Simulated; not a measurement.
# Br6K2Ti, PBE: a self-consistent calculation at fixed positions

Program: an electronic-structure code (development build), plane waves with its own PAW datasets. The cell is a known structure type with other elements put in, then strained and with its atoms displaced. It was generated, and needn't be a real material.

## Input

Lengths are in Å, energies in eV and positions fractional. Keys for the starting density, mixing and convergence are left out.

```yaml
crystal:
  lattice:
    - [-0.190895, 5.041292, 5.090949]
    - [5.097329, -0.110527, 5.010582]
    - [5.119141, 4.982737, -0.13234]
  atoms:
    - { symbol: Br, position: [0.759775, 0.238518, 0.240997] }
    - { symbol: Br, position: [0.232443, 0.772305, 0.23676] }
    - { symbol: Br, position: [0.232413, 0.760431, 0.768098] }
    - { symbol: Br, position: [0.758728, 0.231966, 0.762124] }
    - { symbol: Br, position: [0.240173, 0.2464, 0.755628] }
    - { symbol: Br, position: [0.751594, 0.767541, 0.240748] }
    - { symbol: K, position: [0.249815, 0.24998, 0.249506] }
    - { symbol: K, position: [0.739876, 0.747493, 0.762456] }
    - { symbol: Ti, position: [0.99871, 0.00321, 0.000406] }
kpoints:
  mp_grid: { grid: [3, 3, 3], shift: [0.0, 0.5, 0.5] }
magnetization:
  spin_polarized: false
scf:
  occupations: { method: fermi_dirac }
  lower_state_search: "off"
hamiltonian:
  pseudopotentials: { kind: paw }
  xc: pbe
basis:
  ecutwfc: 420
```

## Result

- Free energy: -22287.1819 eV per cell, -2476.3535 eV per atom (its zero depends on the PAW datasets)
- Energy extrapolated to zero smearing: -22287.1815 eV per cell
- Valence electrons: 72
- k-points at the start of the run: 14
- Spin: not polarised

Electrons near each atom are the smooth valence density's integral over a sphere (radii in Å: Br 1.40, K 1.40, Ti 1.40). The spheres may overlap, only waves up to 11 Å⁻¹ are summed, and the values aren't ionic charges.

| Atom | Electrons |
|---|---|
| Br 1 | 6.13 |
| Br 2 | 6.15 |
| Br 3 | 6.13 |
| Br 4 | 6.14 |
| Br 5 | 6.12 |
| Br 6 | 6.13 |
| K 7 | 7.79 |
| K 8 | 7.79 |
| Ti 9 | 11.10 |

Long-wave Fourier components of the smooth valence density, as its integral over the cell times exp(-iG·r), in electrons:

| h k l | d, Å | Re | Im |
|---|---|---|---|
| 1 0 0 | 6.045 | 12.1 | 0.15 |
| 0 0 1 | 5.956 | 13.2 | -0.06 |
| 0 1 0 | 5.925 | 13.0 | -0.26 |
| 1 1 1 | 5.756 | 11.8 | -0.13 |
| 0 1 1 | 5.198 | 6.30 | 0.02 |
| 1 1 0 | 5.114 | 6.15 | -0.06 |
| 1 0 1 | 5.065 | 6.24 | 0.15 |
| 1 0 -1 | 3.723 | 12.2 | 0.58 |
| 1 -1 0 | 3.689 | 12.4 | 0.58 |
| 0 1 -1 | 3.619 | 12.3 | 1.18 |
| 2 1 1 | 3.579 | 12.1 | 0.04 |
| 1 2 1 | 3.572 | 12.1 | 0.23 |
| 1 1 2 | 3.569 | 12.1 | -0.45 |
| 1 -1 -1 | 3.185 | 7.57 | 0.23 |

This state isn't known to be the ground state.
